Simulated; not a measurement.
# Pb3EuNa4OI2, PBE: a self-consistent calculation at fixed positions

Program: an electronic-structure code (development build), plane waves with its own PAW datasets. The cell is a stack of two films. It was generated, and needn't be a real material.

## Input

Lengths are in Å, energies in eV and positions fractional. Keys for the starting density, mixing and convergence are left out.

```yaml
crystal:
  lattice:
    - [4.602237, 0.024644, 0.013681]
    - [-0.024644, -4.586096, -0.031541]
    - [0.038224, 0.088125, 12.943809]
  atoms:
    - { symbol: Pb, position: [0.233004, 0.506791, 0.093464] }
    - { symbol: Pb, position: [0.751475, 0.082823, 0.093475] }
    - { symbol: Pb, position: [0.222746, 0.991626, 0.284331] }
    - { symbol: Eu, position: [0.711157, 0.52553, 0.301917] }
    - { symbol: Na, position: [0.957954, 0.984797, 0.690094] }
    - { symbol: Na, position: [0.402182, 0.498179, 0.707722] }
    - { symbol: Na, position: [0.928205, 0.535986, 0.546761] }
    - { symbol: Na, position: [0.892021, 0.480144, 0.87554] }
    - { symbol: O, position: [0.925274, 0.505551, 0.694402] }
    - { symbol: I, position: [0.380772, 0.981084, 0.873235] }
    - { symbol: I, position: [0.401522, 0.983439, 0.527927] }
kpoints:
  mp_grid: { grid: [4, 4, 2], shift: [0.5, 0.5, 0.0] }
magnetization:
  spin_polarized: false
scf:
  occupations: { method: fermi_dirac }
  lower_state_search: "off"
hamiltonian:
  pseudopotentials: { kind: paw }
  xc: pbe
basis:
  ecutwfc: 420
```

## Result

- Free energy: -66022.3793 eV per cell, -6002.0345 eV per atom (its zero depends on the PAW datasets)
- Energy extrapolated to zero smearing: -66021.9017 eV per cell
- Valence electrons: 135
- k-points at the start of the run: 16
- Spin: not polarised

Electrons near each atom are the smooth valence density's integral over a sphere (radii in Å: Pb 1.40, Eu 1.40, Na 1.40, O 0.95, I 1.40). The spheres may overlap, only waves up to 11 Å⁻¹ are summed, and the values aren't ionic charges.

| Atom | Electrons |
|---|---|
| Pb 1 | 12.07 |
| Pb 2 | 12.08 |
| Pb 3 | 12.14 |
| Eu 4 | 14.78 |
| Na 5 | 8.48 |
| Na 6 | 8.45 |
| Na 7 | 8.70 |
| Na 8 | 8.30 |
| O 9 | 5.64 |
| I 10 | 15.17 |
| I 11 | 15.17 |

Long-wave Fourier components of the smooth valence density, as its integral over the cell times exp(-iG·r), in electrons:

| h k l | d, Å | Re | Im |
|---|---|---|---|
| 0 0 1 | 12.943 | -0.11 | 2.07 |
| 0 0 2 | 6.471 | -10.5 | -8.39 |
| 1 0 0 | 4.602 | -1.77 | -6.45 |
| 0 1 0 | 4.586 | 2.32 | 2.47 |
| 1 0 1 | 4.344 | 5.38 | 2.82 |
| 0 1 -1 | 4.341 | 1.80 | -8.50 |
| 1 0 -1 | 4.328 | -4.87 | -4.03 |
| 0 0 3 | 4.314 | -0.96 | 10.7 |
| 0 1 1 | 4.304 | -2.35 | -6.27 |
| 0 1 -2 | 3.766 | 14.1 | -6.50 |
| 1 0 2 | 3.761 | -5.00 | -14.1 |
| 1 0 -2 | 3.740 | -6.87 | 6.23 |
| 0 1 2 | 3.718 | 6.48 | 3.33 |
| 1 -1 0 | 3.266 | -21.5 | -19.3 |

This state isn't known to be the ground state.
